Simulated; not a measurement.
# Ba2Ti2O6, r2SCAN +U: a self-consistent calculation at fixed positions

Program: an electronic-structure code (development build), plane waves with its own PAW datasets. The cell matches entry 1507757 of the Crystallography Open Database, at 1.015 times its volume per atom.

## Input

Lengths are in Å, energies in eV and positions fractional. Keys for the starting density, mixing and convergence are left out.

```yaml
crystal:
  lattice:
    - [4.02723845, 4.02723845, 0.0]
    - [0.0, 4.02723845, 4.02723845]
    - [4.02723845, 0.0, 4.02723845]
  atoms:
    - { symbol: Ba, position: [0.25, 0.25, 0.25] }
    - { symbol: Ba, position: [0.75, 0.75, 0.75] }
    - { symbol: Ti, position: [0.0, 0.0, 0.0] }
    - { symbol: Ti, position: [0.5, 0.5, 0.5] }
    - { symbol: O, position: [0.25, 0.75, 0.25] }
    - { symbol: O, position: [0.75, 0.25, 0.75] }
    - { symbol: O, position: [0.25, 0.25, 0.75] }
    - { symbol: O, position: [0.75, 0.75, 0.25] }
    - { symbol: O, position: [0.25, 0.75, 0.75] }
    - { symbol: O, position: [0.75, 0.25, 0.25] }
kpoints:
  mp_grid: { grid: [4, 4, 4], shift: [0.0, 0.0, 0.0] }
magnetization:
  spin_polarized: false
scf:
  occupations: { method: gaussian, width: 0.0166 }
hamiltonian:
  pseudopotentials: { kind: paw }
  xc: r2scan
  hubbard:
    projectors: all-electron-ortho-atomic
    sites: [{ species: Ti, l: d, u: 7.36, j: 0.59 }]
basis:
  ecutwfc: 500
```

## Result

- Free energy: -20356.4695 eV per cell, -2035.6469 eV per atom (its zero depends on the PAW datasets)
- Energy extrapolated to zero smearing: -20356.4695 eV per cell
- Valence electrons: 80
- k-points at the start of the run: 8
- Spin: not polarised

Electrons near each atom are the smooth valence density's integral over a sphere (radii in Å: Ba 1.40, Ti 1.40, O 0.95). The spheres may overlap, only waves up to 11 Å⁻¹ are summed, and the values aren't ionic charges.

| Atom | Electrons |
|---|---|
| Ba 1 | 7.44 |
| Ba 2 | 7.44 |
| Ti 3 | 11.35 |
| Ti 4 | 11.35 |
| O 5 | 5.77 |
| O 6 | 5.77 |
| O 7 | 5.77 |
| O 8 | 5.77 |
| O 9 | 5.77 |
| O 10 | 5.77 |

Eigenvalues of the Hubbard occupation matrices (for one spin):

- Ti 3 3d: 0.14 0.14 0.14 0.28 0.28
- Ti 4 3d: 0.14 0.14 0.14 0.28 0.28

Long-wave Fourier components of the smooth valence density, as its integral over the cell times exp(-iG·r), in electrons:

| h k l | d, Å | Re | Im |
|---|---|---|---|
| 0 1 1 | 4.027 | 16.8 | 0.00 |
| 1 0 1 | 4.027 | 16.8 | 0.00 |
| 1 1 0 | 4.027 | 16.8 | 0.00 |
| 1 2 1 | 2.848 | 10.7 | 0.00 |
| 2 1 1 | 2.848 | 10.7 | 0.00 |
| 0 1 -1 | 2.848 | 10.7 | 0.00 |
| 1 0 -1 | 2.848 | 10.7 | 0.00 |
| 1 1 2 | 2.848 | 10.7 | 0.00 |
| 1 -1 0 | 2.848 | 10.7 | 0.00 |
| 0 0 2 | 2.325 | -14.7 | 0.00 |
| 0 2 0 | 2.325 | -14.7 | 0.00 |
| 2 0 0 | 2.325 | -14.7 | 0.00 |
| 2 2 2 | 2.325 | -14.7 | 0.00 |
| 0 2 2 | 2.014 | 30.0 | 0.00 |

This state isn't known to be the ground state.
